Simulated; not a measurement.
# Gd2Pd2, PBE +U: a self-consistent calculation at fixed positions

Program: an electronic-structure code (development build), plane waves with its own PAW datasets. The cell is strained, with displaced atoms. It was generated, and needn't be a real material.

## Input

Lengths are in Å, energies in eV and positions fractional. Keys for the starting density, mixing and convergence are left out.

```yaml
crystal:
  lattice:
    - [3.713977, -0.048073, 0.081753]
    - [1.924864, -5.338599, 0.05286]
    - [-0.099522, 0.010332, -4.502373]
  atoms:
    - { symbol: Gd, position: [0.140034, 0.705173, 0.792376] }
    - { symbol: Gd, position: [0.892859, 0.277108, 0.25605] }
    - { symbol: Pd, position: [0.433035, 0.168423, 0.730738] }
    - { symbol: Pd, position: [0.561141, 0.814556, 0.25532] }
kpoints:
  mp_grid: { grid: [5, 4, 4], shift: [0.0, 0.5, 0.0] }
magnetization:
  spin_polarized: true
scf:
  occupations: { method: fermi_dirac, width: 0.101 }
hamiltonian:
  pseudopotentials: { kind: paw }
  xc: pbe
  hubbard:
    projectors: all-electron-ortho-atomic
    sites: [{ species: Gd, l: f, u_eff: 3.5 }]
basis:
  ecutwfc: 420
```

## Result

- Free energy: -32613.0959 eV per cell, -8153.2740 eV per atom (its zero depends on the PAW datasets)
- Energy extrapolated to zero smearing: -32613.0540 eV per cell
- Valence electrons: 72
- k-points at the start of the run: 40
- Spin: collinear
- Total spin moment of the cell: about 14.7 μB

Electrons near each atom are the smooth valence density's integral over a sphere (radii in Å: Gd 1.40, Pd 1.40). The spheres may overlap, only waves up to 11 Å⁻¹ are summed, and the values aren't ionic charges. The spin moments are the program's own, from other spheres that don't overlap.

| Atom | Electrons | Spin moment, μB |
|---|---|---|
| Gd 1 | 15.76 | 7.05 |
| Gd 2 | 15.76 | 7.06 |
| Pd 3 | 17.38 | -0.02 |
| Pd 4 | 17.40 | -0.03 |

Long-wave Fourier components of the smooth valence density, as its integral over the cell times exp(-iG·r), in electrons:

| h k l | d, Å | Re | Im |
|---|---|---|---|
| 0 1 0 | 5.313 | 7.22 | 0.37 |
| 0 0 1 | 4.499 | 0.79 | -0.57 |
| 1 1 0 | 3.531 | -7.45 | -2.02 |
| 1 0 0 | 3.475 | -7.32 | -2.16 |
| 0 1 -1 | 3.440 | -2.59 | 4.29 |
| 0 1 1 | 3.427 | -0.78 | 4.37 |
| 1 1 -1 | 2.838 | 33.5 | 2.30 |
| 1 0 -1 | 2.805 | -19.1 | -0.40 |
| 1 1 1 | 2.721 | -27.2 | 1.48 |
| 1 0 1 | 2.699 | 23.9 | -3.06 |
| 0 2 0 | 2.657 | -29.3 | -3.22 |
| 1 2 0 | 2.595 | -12.1 | 0.51 |
| 1 -1 0 | 2.530 | -15.7 | 2.38 |
| 0 2 -1 | 2.291 | -21.3 | -2.98 |

This state isn't known to be the ground state.
